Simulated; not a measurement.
# Cu2P2, r2SCAN: a self-consistent calculation at fixed positions

Program: an electronic-structure code (development build), plane waves with its own PAW datasets. The cell is a known structure type with other elements put in, at an estimated volume. It was generated, and needn't be a real material.

## Input

Lengths are in Å, energies in eV and positions fractional. Keys for the starting density, mixing and convergence are left out.

```yaml
crystal:
  lattice:
    - [4.79714663, 2.39857331, 2.39857331]
    - [2.39857331, 4.79714663, 2.39857331]
    - [2.39857331, 2.39857331, 4.79714663]
  atoms:
    - { symbol: Cu, position: [0.0, 0.0, 0.0], spin: 2.0 }
    - { symbol: Cu, position: [0.5, 0.5, 0.5], spin: 2.0 }
    - { symbol: P, position: [0.25, 0.25, 0.25] }
    - { symbol: P, position: [0.75, 0.75, 0.75] }
kpoints:
  mp_grid: { grid: [6, 6, 6], shift: [0.5, 0.5, 0.5] }
magnetization:
  spin_polarized: true
scf:
  occupations: { method: fermi_dirac }
hamiltonian:
  pseudopotentials: { kind: paw }
  xc: r2scan
basis:
  ecutwfc: 500
```

## Result

- Free energy: -14779.9740 eV per cell, -3694.9935 eV per atom (its zero depends on the PAW datasets)
- Energy extrapolated to zero smearing: -14779.9379 eV per cell
- Valence electrons: 48
- k-points at the start of the run: 28
- Spin: collinear, with every site's spin moment under 0.01 μB

Electrons near each atom are the smooth valence density's integral over a sphere (radii in Å: Cu 1.40, P 1.39). The spheres may overlap, only waves up to 11 Å⁻¹ are summed, and the values aren't ionic charges.

| Atom | Electrons |
|---|---|
| Cu 1 | 18.85 |
| Cu 2 | 18.85 |
| P 3 | 4.61 |
| P 4 | 4.61 |

Long-wave Fourier components of the smooth valence density, as its integral over the cell times exp(-iG·r), in electrons:

| h k l | d, Å | Re | Im |
|---|---|---|---|
| 0 1 1 | 2.770 | 25.1 | 0.00 |
| 1 0 1 | 2.770 | 25.1 | 0.00 |
| 1 1 0 | 2.770 | 25.1 | 0.00 |
| 2 2 2 | 2.770 | 25.1 | 0.00 |
| 2 1 1 | 2.399 | 27.5 | 0.00 |
| 1 1 2 | 2.399 | 27.5 | 0.00 |
| 1 2 1 | 2.399 | 27.5 | 0.00 |
| 0 1 -1 | 1.696 | 19.5 | 0.00 |
| 1 0 -1 | 1.696 | 19.5 | 0.00 |
| 1 -1 0 | 1.696 | 19.5 | 0.00 |
| 2 3 3 | 1.696 | 19.5 | 0.00 |
| 3 2 3 | 1.696 | 19.5 | 0.00 |
| 3 3 2 | 1.696 | 19.5 | 0.00 |
| 0 0 2 | 1.446 | 16.9 | 0.00 |

This state isn't known to be the ground state.
